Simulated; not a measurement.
# Bi2P4F8Li2, a composed functional: a self-consistent calculation at fixed positions

Program: an electronic-structure code (development build), plane waves with its own PAW datasets. The cell is a known structure type with other elements put in, at an estimated volume, with no exact symmetry. It was generated, and needn't be a real material.

## Input

Lengths are in Å, energies in eV and positions fractional. Keys for the starting density, mixing and convergence are left out.

```yaml
crystal:
  lattice:
    - [7.33052331, 0.00960659, 0.00378723]
    - [0.00960659, 7.20776973, -0.02332689]
    - [0.00238631, -0.01470174, 4.54498015]
  atoms:
    - { symbol: Bi, position: [0.228314, 0.266714, 0.508256] }
    - { symbol: Bi, position: [0.739597, 0.762448, 0.506627] }
    - { symbol: P, position: [0.009247, 0.987178, 0.994405] }
    - { symbol: P, position: [0.500417, 0.982401, 0.004716] }
    - { symbol: P, position: [0.532881, 0.517816, 0.004028] }
    - { symbol: P, position: [0.01021, 0.50103, 0.990314] }
    - { symbol: F, position: [0.25557, 0.958373, 0.240471] }
    - { symbol: F, position: [0.505903, 0.243037, 0.235309] }
    - { symbol: F, position: [0.238891, 0.527621, 0.269873] }
    - { symbol: F, position: [0.982906, 0.262652, 0.239733] }
    - { symbol: F, position: [0.729291, 0.030411, 0.701762] }
    - { symbol: F, position: [0.019926, 0.749149, 0.793257] }
    - { symbol: F, position: [0.726756, 0.486903, 0.785013] }
    - { symbol: F, position: [0.475104, 0.739264, 0.772867] }
    - { symbol: Li, position: [0.752411, 0.260362, 0.567646] }
    - { symbol: Li, position: [0.290369, 0.756073, 0.495209] }
kpoints:
  mp_grid: { grid: [3, 3, 4], shift: [0.5, 0.5, 0.0] }
magnetization:
  spin_polarized: false
scf:
  occupations: { method: fermi_dirac, width: 0.0708 }
  lower_state_search: "off"
hamiltonian:
  pseudopotentials: { kind: paw }
  xc: { exchange: r2scan, correlation: pbesol }
basis:
  ecutwfc: 500
```

## Result

- Free energy: -34789.1802 eV per cell, -2174.3238 eV per atom (its zero depends on the PAW datasets)
- Energy extrapolated to zero smearing: -34789.1344 eV per cell
- Valence electrons: 112
- k-points at the start of the run: 19
- Spin: not polarised

Electrons near each atom are the smooth valence density's integral over a sphere (radii in Å: Bi 1.40, P 1.39, F 0.96, Li 1.40). The spheres may overlap, only waves up to 11 Å⁻¹ are summed, and the values aren't ionic charges.

| Atom | Electrons |
|---|---|
| Bi 1 | 12.61 |
| Bi 2 | 12.67 |
| P 3 | 4.22 |
| P 4 | 4.20 |
| P 5 | 4.78 |
| P 6 | 4.30 |
| F 7 | 6.74 |
| F 8 | 6.72 |
| F 9 | 6.76 |
| F 10 | 6.76 |
| F 11 | 6.79 |
| F 12 | 6.77 |
| F 13 | 6.84 |
| F 14 | 6.81 |
| Li 15 | 3.33 |
| Li 16 | 3.40 |

Long-wave Fourier components of the smooth valence density, as its integral over the cell times exp(-iG·r), in electrons:

| h k l | d, Å | Re | Im |
|---|---|---|---|
| 1 0 0 | 7.330 | -1.21 | -0.53 |
| 0 1 0 | 7.208 | -1.29 | 2.32 |
| 1 1 0 | 5.146 | -12.4 | -1.61 |
| 1 -1 0 | 5.133 | 9.88 | 4.34 |
| 0 0 1 | 4.545 | -11.0 | 1.16 |
| 1 0 1 | 3.865 | -20.8 | -1.47 |
| 1 0 -1 | 3.861 | 21.7 | 1.25 |
| 0 1 -1 | 3.856 | 16.1 | 2.63 |
| 0 1 1 | 3.833 | -19.6 | 1.80 |
| 2 0 0 | 3.665 | -12.8 | -6.52 |
| 0 2 0 | 3.604 | -14.0 | 3.29 |
| 1 1 -1 | 3.413 | 14.2 | -4.18 |
| 1 -1 1 | 3.412 | -13.3 | -6.59 |
| 1 1 1 | 3.400 | 14.4 | -1.45 |

This state isn't known to be the ground state.
